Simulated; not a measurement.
# Bi8Cu2S14, a composed functional: a self-consistent calculation at fixed positions

Program: an electronic-structure code (development build), plane waves with its own PAW datasets. The cell is a known structure type with other elements put in, at an estimated volume. It was generated, and needn't be a real material.

## Input

Lengths are in Å, energies in eV and positions fractional. Keys for the starting density, mixing and convergence are left out.

```yaml
crystal:
  lattice:
    - [0.0, 8.114296, 0.0]
    - [6.524305, -2.028574, 0.0]
    - [3.001821, 0.0, -11.708296]
  atoms:
    - { symbol: Bi, position: [0.060585, 0.24234, 0.07517] }
    - { symbol: Bi, position: [0.560585, 0.24234, 0.07517] }
    - { symbol: Bi, position: [0.439415, 0.75766, 0.92483] }
    - { symbol: Bi, position: [0.939415, 0.75766, 0.92483] }
    - { symbol: Bi, position: [0.16022, 0.64088, 0.33851] }
    - { symbol: Bi, position: [0.66022, 0.64088, 0.33851] }
    - { symbol: Bi, position: [0.33978, 0.35912, 0.66149] }
    - { symbol: Bi, position: [0.83978, 0.35912, 0.66149] }
    - { symbol: Cu, position: [0.0, 0.0, 0.5], spin: 1.0 }
    - { symbol: Cu, position: [0.5, 0.0, 0.5], spin: 1.0 }
    - { symbol: S, position: [0.48515, 0.9406, 0.3067] }
    - { symbol: S, position: [0.98515, 0.9406, 0.3067] }
    - { symbol: S, position: [0.01485, 0.0594, 0.6933] }
    - { symbol: S, position: [0.51485, 0.0594, 0.6933] }
    - { symbol: S, position: [0.1276, 0.5104, 0.8564] }
    - { symbol: S, position: [0.6276, 0.5104, 0.8564] }
    - { symbol: S, position: [0.3724, 0.4896, 0.1436] }
    - { symbol: S, position: [0.8724, 0.4896, 0.1436] }
    - { symbol: S, position: [0.1768, 0.7072, 0.5475] }
    - { symbol: S, position: [0.6768, 0.7072, 0.5475] }
    - { symbol: S, position: [0.3232, 0.2928, 0.4525] }
    - { symbol: S, position: [0.8232, 0.2928, 0.4525] }
    - { symbol: S, position: [0.25, 0.0, 0.0] }
    - { symbol: S, position: [0.75, 0.0, 0.0] }
kpoints:
  mp_grid: { grid: [3, 3, 2], shift: [0.5, 0.0, 0.0] }
magnetization:
  spin_polarized: true
scf:
  occupations: { method: gaussian, width: 0.0406 }
hamiltonian:
  pseudopotentials: { kind: paw }
  xc: { exchange: r2scan, correlation: pbe }
basis:
  ecutwfc: 500
```

## Result

- Free energy: -125225.6634 eV per cell, -5217.7360 eV per atom (its zero depends on the PAW datasets)
- Energy extrapolated to zero smearing: -125225.6633 eV per cell
- Valence electrons: 242
- k-points at the start of the run: 10
- Spin: collinear

Electrons near each atom are the smooth valence density's integral over a sphere (radii in Å: Bi 1.40, Cu 1.40, S 1.32). The spheres may overlap, only waves up to 11 Å⁻¹ are summed, and the values aren't ionic charges. The spin moments are the program's own, from other spheres that don't overlap.

| Atom | Electrons | Spin moment, μB |
|---|---|---|
| Bi 1 | 12.53 | 0.00 |
| Bi 2 | 12.53 | 0.00 |
| Bi 3 | 12.53 | 0.00 |
| Bi 4 | 12.53 | 0.00 |
| Bi 5 | 12.52 | 0.00 |
| Bi 6 | 12.52 | 0.00 |
| Bi 7 | 12.52 | 0.00 |
| Bi 8 | 12.52 | 0.00 |
| Cu 9 | 18.06 | 0.47 |
| Cu 10 | 18.06 | 0.47 |
| S 11 | 5.27 | 0.10 |
| S 12 | 5.27 | 0.10 |
| S 13 | 5.27 | 0.10 |
| S 14 | 5.27 | 0.10 |
| S 15 | 5.24 | 0.02 |
| S 16 | 5.24 | 0.02 |
| S 17 | 5.24 | 0.02 |
| S 18 | 5.24 | 0.02 |
| S 19 | 5.22 | 0.09 |
| S 20 | 5.22 | 0.09 |
| S 21 | 5.22 | 0.09 |
| S 22 | 5.22 | 0.09 |
| S 23 | 5.30 | 0.01 |
| S 24 | 5.30 | 0.01 |

Long-wave Fourier components of the smooth valence density, as its integral over the cell times exp(-iG·r), in electrons:

| h k l | d, Å | Re | Im |
|---|---|---|---|
| 0 0 1 | 11.708 | -20.8 | 0.00 |
| 0 1 0 | 6.320 | 9.43 | 0.00 |
| 0 1 1 | 6.248 | -9.99 | 0.00 |
| 0 0 2 | 5.854 | 48.6 | 0.00 |
| 0 1 -1 | 5.061 | -29.6 | 0.00 |
| 0 1 2 | 4.951 | -19.1 | 0.00 |
| 0 0 3 | 3.903 | 10.6 | 0.00 |
| 2 0 0 | 3.863 | 40.8 | 0.00 |
| 2 -1 0 | 3.863 | 40.8 | 0.00 |
| 0 1 -2 | 3.845 | 95.4 | 0.00 |
| 0 1 3 | 3.765 | -69.3 | 0.00 |
| 2 0 1 | 3.754 | -26.6 | 0.00 |
| 2 -1 -1 | 3.754 | -26.6 | 0.00 |
| 2 0 -1 | 3.588 | 20.5 | 0.00 |

This state isn't known to be the ground state.
